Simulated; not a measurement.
# Lu2Si2V, PBE: a self-consistent calculation at fixed positions

Program: an electronic-structure code (development build), plane waves with its own PAW datasets. The cell is a known structure type with other elements put in, at an estimated volume. It was generated, and needn't be a real material.

## Input

Lengths are in Å, energies in eV and positions fractional. Keys for the starting density, mixing and convergence are left out.

```yaml
crystal:
  lattice:
    - [0.0, 0.0, 4.005336]
    - [4.21256, -2.834068, 2.002668]
    - [4.21256, 2.834068, -2.002668]
  atoms:
    - { symbol: Lu, position: [0.5, 0.71113, 0.71113] }
    - { symbol: Lu, position: [0.5, 0.28887, 0.28887] }
    - { symbol: Si, position: [0.7893, 0.7107, 0.2893] }
    - { symbol: Si, position: [0.2107, 0.2893, 0.7107] }
    - { symbol: V, position: [0.0, 0.0, 0.0] }
kpoints:
  mp_grid: { grid: [6, 4, 4], shift: [0.5, 0.0, 0.0] }
magnetization:
  spin_polarized: false
scf:
  occupations: { method: fermi_dirac }
  lower_state_search: "off"
hamiltonian:
  pseudopotentials: { kind: paw }
  xc: pbe
basis:
  ecutwfc: 420
```

## Result

- Free energy: -33651.5764 eV per cell, -6730.3153 eV per atom (its zero depends on the PAW datasets)
- Energy extrapolated to zero smearing: -33651.4837 eV per cell
- Valence electrons: 71
- k-points at the start of the run: 30
- Spin: not polarised

Electrons near each atom are the smooth valence density's integral over a sphere (radii in Å: Lu 1.40, Si 1.40, V 1.40). The spheres may overlap, only waves up to 11 Å⁻¹ are summed, and the values aren't ionic charges.

| Atom | Electrons |
|---|---|
| Lu 1 | 22.94 |
| Lu 2 | 22.94 |
| Si 3 | 3.57 |
| Si 4 | 3.57 |
| V 5 | 12.10 |

Long-wave Fourier components of the smooth valence density, as its integral over the cell times exp(-iG·r), in electrons:

| h k l | d, Å | Re | Im |
|---|---|---|---|
| 0 0 1 | 4.703 | -0.67 | 0.00 |
| 0 1 0 | 4.703 | -0.67 | 0.00 |
| 0 1 1 | 4.213 | -21.2 | 0.00 |
| 1 0 -1 | 3.617 | 15.2 | 0.00 |
| 1 1 0 | 3.617 | 15.2 | 0.00 |
| 1 0 0 | 3.271 | -26.5 | 0.00 |
| 1 1 -1 | 3.271 | -26.5 | 0.00 |
| 0 1 -1 | 2.834 | 39.4 | 0.00 |
| 1 0 -2 | 2.584 | 35.2 | 0.00 |
| 1 1 1 | 2.584 | 35.2 | 0.00 |
| 1 2 0 | 2.584 | 35.2 | 0.00 |
| 1 -1 -1 | 2.584 | 35.2 | 0.00 |
| 0 1 2 | 2.516 | 27.3 | 0.00 |
| 0 2 1 | 2.516 | 27.3 | 0.00 |

This state isn't known to be the ground state.
